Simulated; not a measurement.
# Sc2S2, PBE: a self-consistent calculation at fixed positions

Program: an electronic-structure code (development build), plane waves with its own PAW datasets. The cell is a known structure type with other elements put in, at an estimated volume. It was generated, and needn't be a real material.

## Input

Lengths are in Å, energies in eV and positions fractional. Keys for the starting density, mixing and convergence are left out.

```yaml
crystal:
  lattice:
    - [3.416959, 0.0, 0.0]
    - [-1.70848, 2.959176, 0.0]
    - [0.0, 0.0, 6.608123]
  atoms:
    - { symbol: Sc, position: [0.3333, 0.6667, 0.25] }
    - { symbol: Sc, position: [0.6666, 0.3333, 0.75] }
    - { symbol: S, position: [0.0, 0.0, 0.0] }
    - { symbol: S, position: [0.0, 0.0, 0.5] }
kpoints:
  mp_grid: { grid: [6, 6, 3], shift: [0.0, 0.0, 0.0] }
magnetization:
  spin_polarized: false
scf:
  occupations: { method: fermi_dirac }
  lower_state_search: "off"
hamiltonian:
  pseudopotentials: { kind: paw }
  xc: pbe
basis:
  ecutwfc: 420
```

## Result

- Free energy: -6082.8357 eV per cell, -1520.7089 eV per atom (its zero depends on the PAW datasets)
- Energy extrapolated to zero smearing: -6082.8053 eV per cell
- Valence electrons: 34
- k-points at the start of the run: 26
- Spin: not polarised

Electrons near each atom are the smooth valence density's integral over a sphere (radii in Å: Sc 1.40, S 1.32). The spheres may overlap, only waves up to 11 Å⁻¹ are summed, and the values aren't ionic charges.

| Atom | Electrons |
|---|---|
| Sc 1 | 9.77 |
| Sc 2 | 9.77 |
| S 3 | 5.59 |
| S 4 | 5.59 |

Long-wave Fourier components of the smooth valence density, as the integral over the cell of the density times exp(-iG·r), in electrons:

| h k l | d, Å | Re | Im |
|---|---|---|---|
| 0 0 2 | 3.304 | -7.55 | 0.00 |
| 0 1 0 | 2.959 | -1.06 | 0.00 |
| 1 0 0 | 2.959 | -1.06 | 0.00 |
| 1 -1 0 | 2.959 | -1.06 | 0.00 |
| 0 1 1 | 2.701 | 9.97 | 0.00 |
| 0 1 -1 | 2.701 | -9.97 | 0.00 |
| 1 0 1 | 2.701 | -9.97 | 0.00 |
| 1 0 -1 | 2.701 | 9.97 | 0.00 |
| 1 -1 1 | 2.701 | 9.97 | 0.00 |
| 1 -1 -1 | 2.701 | -9.97 | 0.00 |
| 0 1 2 | 2.204 | 7.08 | 0.00 |
| 0 1 -2 | 2.204 | 7.08 | 0.00 |
| 1 0 2 | 2.204 | 7.08 | 0.00 |
| 1 0 -2 | 2.204 | 7.08 | 0.00 |

This state isn't known to be the ground state.
